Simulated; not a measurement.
# Bi2MnSnS4, a composed functional: a self-consistent calculation at fixed positions

Program: an electronic-structure code (development build), plane waves with its own PAW datasets. The cell is a known structure type with other elements put in, then strained and with its atoms displaced. It was generated, and needn't be a real material.

## Input

Lengths are in Å, energies in eV and positions fractional. Keys for the starting density, mixing and convergence are left out.

```yaml
crystal:
  lattice:
    - [-3.979831, 3.896138, 3.187872]
    - [3.96964, -3.943584, 3.232163]
    - [3.932165, 3.895918, -3.24428]
  atoms:
    - { symbol: Bi, position: [0.523297, 0.036854, 0.496784] }
    - { symbol: Bi, position: [0.018212, 0.520493, 0.523052] }
    - { symbol: Mn, position: [0.505504, 0.497394, 0.987985] }
    - { symbol: Sn, position: [0.045402, 0.014063, 0.014374] }
    - { symbol: S, position: [0.442107, 0.454138, 0.362128] }
    - { symbol: S, position: [0.58053, 0.971904, 0.023317] }
    - { symbol: S, position: [0.088661, 0.105122, 0.667263] }
    - { symbol: S, position: [0.916246, 0.577046, 0.979964] }
kpoints:
  mp_grid: { grid: [4, 4, 3], shift: [0.0, 0.0, 0.0] }
magnetization:
  spin_polarized: false
scf:
  occupations: { method: fermi_dirac }
  lower_state_search: "off"
hamiltonian:
  pseudopotentials: { kind: paw }
  xc: { exchange: r2scan, correlation: pbe }
basis:
  ecutwfc: 500
```

## Result

- Free energy: -38381.2426 eV per cell, -4797.6553 eV per atom (its zero depends on the PAW datasets)
- Energy extrapolated to zero smearing: -38381.1337 eV per cell
- Valence electrons: 83
- k-points at the start of the run: 26
- Spin: not polarised

Electrons near each atom are the smooth valence density's integral over a sphere (radii in Å: Bi 1.40, Mn 1.40, Sn 1.40, S 1.32). The spheres may overlap, only waves up to 11 Å⁻¹ are summed, and the values aren't ionic charges.

| Atom | Electrons |
|---|---|
| Bi 1 | 12.59 |
| Bi 2 | 12.58 |
| Mn 3 | 14.10 |
| Sn 4 | 12.17 |
| S 5 | 5.24 |
| S 6 | 5.14 |
| S 7 | 5.31 |
| S 8 | 5.31 |

Long-wave Fourier components of the smooth valence density, as its integral over the cell times exp(-iG·r), in electrons:

| h k l | d, Å | Re | Im |
|---|---|---|---|
| 1 -1 0 | 5.582 | 3.69 | -4.24 |
| 0 0 1 | 5.514 | 4.71 | 1.85 |
| 0 1 -1 | 4.990 | -1.28 | 3.65 |
| 1 0 -1 | 4.990 | -2.23 | -3.96 |
| 0 1 0 | 4.974 | -2.40 | -3.50 |
| 1 0 0 | 4.919 | -2.69 | -1.83 |
| 1 -1 -1 | 3.951 | 31.6 | -2.01 |
| 1 -1 1 | 3.896 | 32.3 | -3.25 |
| 1 1 -1 | 3.210 | 23.1 | -5.49 |
| 1 -2 0 | 3.106 | -4.35 | 5.88 |
| 1 -2 1 | 3.096 | -5.00 | 8.59 |
| 2 -1 -1 | 3.096 | -1.54 | -8.31 |
| 1 0 -2 | 3.090 | -2.65 | 10.8 |
| 0 1 -2 | 3.076 | -2.00 | 7.27 |

This state isn't known to be the ground state.
